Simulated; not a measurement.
# BeSe4Cu2I, PBE: a self-consistent calculation at fixed positions

Program: an electronic-structure code (development build), plane waves with its own PAW datasets. The cell is a known structure type with other elements put in, then strained and with its atoms displaced. It was generated, and needn't be a real material.

## Input

Lengths are in Å, energies in eV and positions fractional. Keys for the starting density, mixing and convergence are left out.

```yaml
crystal:
  lattice:
    - [0.013389, 5.948373, 0.001366]
    - [5.61519, 0.013389, -0.039319]
    - [2.8528, 2.979543, -5.582535]
  atoms:
    - { symbol: Be, position: [0.463805, 0.465882, 0.02504] }
    - { symbol: Se, position: [0.449811, 0.459722, 0.689761] }
    - { symbol: Se, position: [0.585597, 0.127545, 0.27642] }
    - { symbol: Se, position: [0.897339, 0.883584, 0.725719] }
    - { symbol: Se, position: [0.104594, 0.609026, 0.300847] }
    - { symbol: Cu, position: [0.746179, 0.268215, 0.511261] }
    - { symbol: Cu, position: [0.23969, 0.724401, 0.494661] }
    - { symbol: I, position: [0.04176, 0.011146, 0.990086] }
kpoints:
  mp_grid: { grid: [4, 4, 3], shift: [0.0, 0.5, 0.5] }
magnetization:
  spin_polarized: false
scf:
  occupations: { method: fermi_dirac }
  lower_state_search: "off"
hamiltonian:
  pseudopotentials: { kind: paw }
  xc: pbe
basis:
  ecutwfc: 420
```

## Result

- Free energy: -42730.7022 eV per cell, -5341.3378 eV per atom (its zero depends on the PAW datasets)
- Energy extrapolated to zero smearing: -42730.6364 eV per cell
- Valence electrons: 121
- k-points at the start of the run: 24
- Spin: not polarised

Electrons near each atom are the smooth valence density's integral over a sphere (radii in Å: Be 1.31, Se 1.40, Cu 1.40, I 1.40). The spheres may overlap, only waves up to 11 Å⁻¹ are summed, and the values aren't ionic charges.

| Atom | Electrons |
|---|---|
| Be 1 | 1.47 |
| Se 2 | 15.13 |
| Se 3 | 14.99 |
| Se 4 | 14.95 |
| Se 5 | 15.27 |
| Cu 6 | 18.69 |
| Cu 7 | 18.90 |
| I 8 | 15.06 |

Long-wave Fourier components of the smooth valence density, as its integral over the cell times exp(-iG·r), in electrons:

| h k l | d, Å | Re | Im |
|---|---|---|---|
| 0 0 1 | 5.563 | -33.4 | 1.08 |
| 1 0 0 | 5.247 | 9.76 | -1.13 |
| 1 0 1 | 5.245 | 6.32 | -1.01 |
| 0 1 1 | 5.041 | 16.6 | -2.95 |
| 0 1 0 | 4.985 | 3.64 | 3.18 |
| 1 1 1 | 4.093 | -16.6 | 3.05 |
| 1 -1 0 | 4.074 | -18.9 | -7.08 |
| 1 1 2 | 3.312 | 33.2 | -46.0 |
| 1 -1 -1 | 3.303 | 43.2 | -44.8 |
| 1 1 0 | 3.281 | 47.1 | 38.5 |
| 1 -1 1 | 3.270 | 37.8 | 42.7 |
| 1 0 -1 | 3.148 | 15.9 | -2.00 |
| 1 0 2 | 3.146 | 16.7 | 1.59 |
| 0 1 2 | 3.115 | 0.95 | -0.14 |

This state isn't known to be the ground state.
